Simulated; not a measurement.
# Mn4W4Er4, PBE: a self-consistent calculation at fixed positions

Program: an electronic-structure code (development build), plane waves with its own PAW datasets. The cell is a known structure type with other elements put in, then strained and with its atoms displaced. It was generated, and needn't be a real material.

## Input

Lengths are in Å, energies in eV and positions fractional. Keys for the starting density, mixing and convergence are left out.

```yaml
crystal:
  lattice:
    - [7.031922, -0.025668, 0.001289]
    - [-0.015002, 4.092712, 0.010397]
    - [0.001494, 0.020623, 8.031951]
  atoms:
    - { symbol: Mn, position: [0.108511, 0.272101, 0.044324] }
    - { symbol: Mn, position: [0.355246, 0.753701, 0.565527] }
    - { symbol: Mn, position: [0.618078, 0.283393, 0.453308] }
    - { symbol: Mn, position: [0.85063, 0.759606, 0.932742] }
    - { symbol: W, position: [0.262148, 0.226602, 0.373144] }
    - { symbol: W, position: [0.246991, 0.784575, 0.866256] }
    - { symbol: W, position: [0.771448, 0.211479, 0.155692] }
    - { symbol: W, position: [0.710356, 0.750234, 0.606327] }
    - { symbol: Er, position: [0.031644, 0.325479, 0.662755] }
    - { symbol: Er, position: [0.494904, 0.724063, 0.193151] }
    - { symbol: Er, position: [0.540377, 0.255253, 0.845793] }
    - { symbol: Er, position: [0.946685, 0.719647, 0.311859] }
kpoints:
  mp_grid: { grid: [3, 5, 3], shift: [0.5, 0.0, 0.5] }
magnetization:
  spin_polarized: false
scf:
  occupations: { method: fermi_dirac }
  lower_state_search: "off"
hamiltonian:
  pseudopotentials: { kind: paw }
  xc: pbe
basis:
  ecutwfc: 420
```

## Result

- Free energy: -105470.7390 eV per cell, -8789.2283 eV per atom (its zero depends on the PAW datasets)
- Energy extrapolated to zero smearing: -105469.6106 eV per cell
- Valence electrons: 204
- k-points at the start of the run: 23
- Spin: not polarised

Electrons near each atom are the smooth valence density's integral over a sphere (radii in Å: Mn 1.40, W 1.40, Er 1.40). The spheres may overlap, only waves up to 11 Å⁻¹ are summed, and the values aren't ionic charges.

| Atom | Electrons |
|---|---|
| Mn 1 | 14.49 |
| Mn 2 | 14.70 |
| Mn 3 | 14.86 |
| Mn 4 | 14.40 |
| W 5 | 12.37 |
| W 6 | 12.37 |
| W 7 | 12.60 |
| W 8 | 12.52 |
| Er 9 | 20.15 |
| Er 10 | 20.20 |
| Er 11 | 20.16 |
| Er 12 | 20.31 |

Long-wave Fourier components of the smooth valence density, as its integral over the cell times exp(-iG·r), in electrons:

| h k l | d, Å | Re | Im |
|---|---|---|---|
| 0 0 1 | 8.032 | -2.96 | -2.60 |
| 1 0 0 | 7.032 | -2.73 | 7.47 |
| 1 0 1 | 5.292 | 11.7 | 2.45 |
| 1 0 -1 | 5.290 | -3.20 | 3.15 |
| 0 1 0 | 4.093 | -11.8 | 1.87 |
| 0 0 2 | 4.016 | -5.00 | 2.89 |
| 0 1 1 | 3.654 | 20.9 | -3.44 |
| 0 1 -1 | 3.639 | -7.80 | -1.03 |
| 1 -1 0 | 3.548 | -2.57 | 1.74 |
| 1 1 0 | 3.526 | -9.29 | -3.64 |
| 2 0 0 | 3.516 | 21.1 | -4.47 |
| 1 0 2 | 3.488 | -0.12 | -9.14 |
| 1 0 -2 | 3.487 | -1.93 | 2.77 |
| 1 -1 -1 | 3.251 | 5.49 | 12.0 |

This state isn't known to be the ground state.
